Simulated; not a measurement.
# O4S2Yb4, r2SCAN +U: a self-consistent calculation at fixed positions

Program: an electronic-structure code (development build), plane waves with its own PAW datasets. The cell is a known structure type with other elements put in, at an estimated volume. It was generated, and needn't be a real material.

## Input

Lengths are in Å, energies in eV and positions fractional. Keys for the starting density, mixing and convergence are left out.

```yaml
crystal:
  lattice:
    - [1.83252181, 3.1740182, 0.0]
    - [-1.83252181, 3.1740182, 0.0]
    - [0.0, 0.0, 13.03633369]
  atoms:
    - { symbol: O, position: [0.3333, 0.3334, 0.0661] }
    - { symbol: O, position: [0.6666, 0.6667, 0.5661] }
    - { symbol: O, position: [0.3333, 0.3334, 0.4339] }
    - { symbol: O, position: [0.6667, 0.6667, 0.9339] }
    - { symbol: S, position: [0.0, 0.0, 0.25] }
    - { symbol: S, position: [0.0, 0.0, 0.75] }
    - { symbol: Yb, position: [0.3333, 0.3334, 0.89298] }
    - { symbol: Yb, position: [0.6666, 0.6667, 0.39298] }
    - { symbol: Yb, position: [0.3333, 0.3334, 0.60702] }
    - { symbol: Yb, position: [0.6667, 0.6667, 0.10702] }
kpoints:
  mp_grid: { grid: [6, 6, 2], shift: [0.0, 0.0, 0.5] }
magnetization:
  spin_polarized: false
scf:
  occupations: { method: cold, width: 0.2149 }
hamiltonian:
  pseudopotentials: { kind: paw }
  xc: r2scan
  hubbard:
    projectors: all-electron-ortho-atomic
    sites: [{ species: Yb, l: f, u_eff: 2.12 }]
basis:
  ecutwfc: 500
```

## Result

- Free energy: -59325.3466 eV per cell, -5932.5347 eV per atom (its zero depends on the PAW datasets)
- Energy extrapolated to zero smearing: -59325.3265 eV per cell
- Valence electrons: 132
- k-points at the start of the run: 21
- Spin: not polarised

Electrons near each atom are the smooth valence density's integral over a sphere (radii in Å: O 0.95, S 1.32, Yb 1.40). The spheres may overlap, only waves up to 11 Å⁻¹ are summed, and the values aren't ionic charges.

| Atom | Electrons |
|---|---|
| O 1 | 5.79 |
| O 2 | 5.79 |
| O 3 | 5.79 |
| O 4 | 5.79 |
| S 5 | 5.41 |
| S 6 | 5.41 |
| Yb 7 | 22.24 |
| Yb 8 | 22.24 |
| Yb 9 | 22.24 |
| Yb 10 | 22.24 |

Eigenvalues of the Hubbard occupation matrices (for one spin):

- Yb 7 4f: 0.70 0.98 0.98 0.99 1.00 1.00 1.00
- Yb 8 4f: 0.70 0.98 0.98 0.99 1.00 1.00 1.00
- Yb 9 4f: 0.70 0.98 0.98 0.99 1.00 1.00 1.00
- Yb 10 4f: 0.70 0.98 0.98 0.99 1.00 1.00 1.00

Long-wave Fourier components of the smooth valence density, as the integral over the cell of the density times exp(-iG·r), in electrons:

| h k l | d, Å | Re | Im |
|---|---|---|---|
| 0 0 2 | 6.518 | 24.6 | 0.00 |
| 0 0 4 | 3.259 | -57.4 | 0.00 |
| 0 1 0 | 3.174 | -37.6 | 0.01 |
| 1 0 0 | 3.174 | -37.6 | -0.01 |
| 1 1 0 | 3.174 | -37.6 | 0.01 |
| 0 1 1 | 3.084 | 29.4 | -0.01 |
| 0 1 -1 | 3.084 | -29.4 | 0.01 |
| 1 0 1 | 3.084 | 29.4 | 0.01 |
| 1 0 -1 | 3.084 | -29.4 | 0.00 |
| 1 1 1 | 3.084 | -29.4 | 0.01 |
| 1 1 -1 | 3.084 | 29.4 | 0.00 |
| 0 1 2 | 2.854 | -18.0 | 0.00 |
| 0 1 -2 | 2.854 | -18.0 | 0.00 |
| 1 0 2 | 2.854 | -18.0 | -0.01 |

This state isn't known to be the ground state.
